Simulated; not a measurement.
# Mn2Bi2, PBEsol with spin-orbit coupling: a self-consistent calculation at fixed positions

Program: an electronic-structure code (development build), plane waves with its own PAW datasets. The cell is a known structure type with other elements put in, at an estimated volume, with no exact symmetry. It was generated, and needn't be a real material.

## Input

Lengths are in Å, energies in eV and positions fractional. Keys for the starting density, mixing and convergence are left out.

```yaml
crystal:
  lattice:
    - [4.158586, 0.041053, -0.050772]
    - [-2.04374, 3.71944, 0.003023]
    - [-0.072262, -0.036752, 6.130813]
  atoms:
    - { symbol: Mn, position: [0.093677, 0.009438, 0.009355], spin: 3.45, spin_axis: [0.0, 0.0, 1.0] }
    - { symbol: Mn, position: [0.002968, 0.972554, 0.515432], spin: 3.45, spin_axis: [1.0, 0.0, 0.0] }
    - { symbol: Bi, position: [0.380225, 0.731808, 0.287899] }
    - { symbol: Bi, position: [0.594881, 0.212894, 0.735294] }
kpoints:
  mp_grid: { grid: [5, 5, 3], shift: [0.5, 0.5, 0.5] }
magnetization:
  noncollinear: true
  spin_orbit: true
scf:
  occupations: { method: fermi_dirac }
hamiltonian:
  pseudopotentials: { kind: paw_fr }
  xc: pbesol
basis:
  ecutwfc: 420
```

## Result

The moments were held by a constraint that the input above leaves out: spin_locking {"lock_directions": true}.

- Free energy: -32301.0621 eV per cell, -8075.2655 eV per atom (its zero depends on the PAW datasets)
- Energy extrapolated to zero smearing: -32301.0178 eV per cell
- Valence electrons: 60
- k-points at the start of the run: 75
- Spin: spinor wavefunctions
- Total spin moment of the cell: about (3.4, 0.0, 3.8) μB

Electrons near each atom are the smooth valence density's integral over a sphere (radii in Å: Mn 1.40, Bi 1.40). The spheres may overlap, only waves up to 11 Å⁻¹ are summed, and the values aren't ionic charges. The spin moments are the program's own, under a smooth weight round each atom that overlaps its neighbours', so an atom can show some of a neighbour's spin and they needn't add up to the total.

| Atom | Electrons | Spin moment (x, y, z), μB |
|---|---|---|
| Mn 1 | 14.12 | 0.00, 0.00, 3.46 |
| Mn 2 | 14.37 | 3.17, 0.00, 0.01 |
| Bi 3 | 13.05 | -0.02, 0.00, -0.02 |
| Bi 4 | 13.09 | -0.01, 0.00, -0.01 |

Long-wave Fourier components of the smooth valence density, as the integral over the cell of the density times exp(-iG·r), in electrons:

| h k l | d, Å | Re | Im |
|---|---|---|---|
| 0 0 1 | 6.129 | -4.12 | 0.82 |
| 0 1 0 | 3.739 | 24.2 | 1.50 |
| 1 0 0 | 3.663 | 6.20 | -7.80 |
| 1 -1 0 | 3.604 | 8.49 | -6.77 |
| 0 1 -1 | 3.209 | -16.0 | -7.01 |
| 1 0 -1 | 3.182 | 10.9 | -4.41 |
| 0 1 1 | 3.176 | 16.2 | -0.42 |
| 1 -1 -1 | 3.127 | -11.4 | -3.61 |
| 1 0 1 | 3.108 | -10.1 | -5.22 |
| 1 -1 1 | 3.087 | 12.1 | -5.16 |
| 0 0 2 | 3.065 | 5.46 | -1.01 |
| 0 1 -2 | 2.384 | 20.0 | 4.66 |
| 1 0 -2 | 2.382 | 22.5 | -1.06 |
| 0 1 2 | 2.357 | 12.9 | -1.84 |
